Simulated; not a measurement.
# Se2O8Cd4, r2SCAN: a self-consistent calculation at fixed positions

Program: an electronic-structure code (development build), plane waves with its own PAW datasets. The cell is a known structure type with other elements put in, then strained and with its atoms displaced. It was generated, and needn't be a real material.

## Input

Lengths are in Å, energies in eV and positions fractional. Keys for the starting density, mixing and convergence are left out.

```yaml
crystal:
  lattice:
    - [-6.062493, -0.082677, 0.056111]
    - [2.981758, 0.074587, 5.310796]
    - [3.121591, 6.64114, 0.013138]
  atoms:
    - { symbol: Se, position: [0.129195, 0.240856, 0.256467] }
    - { symbol: Se, position: [0.882975, 0.75291, 0.747784] }
    - { symbol: O, position: [0.28616, 0.425378, 0.109868] }
    - { symbol: O, position: [0.14317, 0.423103, 0.383211] }
    - { symbol: O, position: [0.24459, 0.079027, 0.391842] }
    - { symbol: O, position: [0.823718, 0.071036, 0.112599] }
    - { symbol: O, position: [0.709295, 0.57639, 0.880247] }
    - { symbol: O, position: [0.867166, 0.583167, 0.614959] }
    - { symbol: O, position: [0.745351, 0.92579, 0.609594] }
    - { symbol: O, position: [0.172066, 0.920492, 0.886541] }
    - { symbol: Cd, position: [0.445522, 0.883514, 0.254264] }
    - { symbol: Cd, position: [0.798437, 0.611626, 0.24978] }
    - { symbol: Cd, position: [0.559439, 0.119861, 0.750327] }
    - { symbol: Cd, position: [0.19355, 0.384764, 0.742918] }
kpoints:
  mp_grid: { grid: [4, 4, 3], shift: [0.0, 0.5, 0.0] }
magnetization:
  spin_polarized: false
scf:
  occupations: { method: fermi_dirac, width: 0.0527 }
  lower_state_search: "off"
hamiltonian:
  pseudopotentials: { kind: paw }
  xc: r2scan
basis:
  ecutwfc: 500
```

## Result

- Free energy: -48561.3528 eV per cell, -3468.6681 eV per atom (its zero depends on the PAW datasets)
- Energy extrapolated to zero smearing: -48561.3309 eV per cell
- Valence electrons: 160
- k-points at the start of the run: 24
- Spin: not polarised

Electrons near each atom are the smooth valence density's integral over a sphere (radii in Å: Se 1.40, O 0.95, Cd 1.40). The spheres may overlap, only waves up to 11 Å⁻¹ are summed, and the values aren't ionic charges.

| Atom | Electrons |
|---|---|
| Se 1 | 20.11 |
| Se 2 | 20.05 |
| O 3 | 5.84 |
| O 4 | 5.97 |
| O 5 | 6.21 |
| O 6 | 5.89 |
| O 7 | 5.89 |
| O 8 | 6.03 |
| O 9 | 5.94 |
| O 10 | 6.01 |
| Cd 11 | 18.50 |
| Cd 12 | 18.51 |
| Cd 13 | 18.51 |
| Cd 14 | 18.50 |

Long-wave Fourier components of the smooth valence density, as its integral over the cell times exp(-iG·r), in electrons:

| h k l | d, Å | Re | Im |
|---|---|---|---|
| 0 0 1 | 6.598 | -2.10 | 0.27 |
| 0 1 0 | 5.338 | 0.42 | -0.20 |
| 1 0 -1 | 4.959 | 7.59 | -0.38 |
| 1 -1 -1 | 4.911 | -10.4 | 0.71 |
| 1 0 0 | 4.899 | 7.60 | -0.12 |
| 1 -1 0 | 4.811 | 10.4 | -0.34 |
| 0 1 1 | 4.176 | 4.95 | 0.07 |
| 0 1 -1 | 4.124 | -5.10 | 1.10 |
| 1 0 -2 | 3.418 | -13.1 | 0.12 |
| 1 -1 -2 | 3.417 | -14.6 | 1.35 |
| 1 0 1 | 3.359 | -13.3 | 2.29 |
| 1 -1 1 | 3.317 | 13.7 | -2.26 |
| 0 0 2 | 3.299 | -73.5 | 0.19 |
| 2 -1 -1 | 3.030 | -1.98 | 1.25 |

This state isn't known to be the ground state.
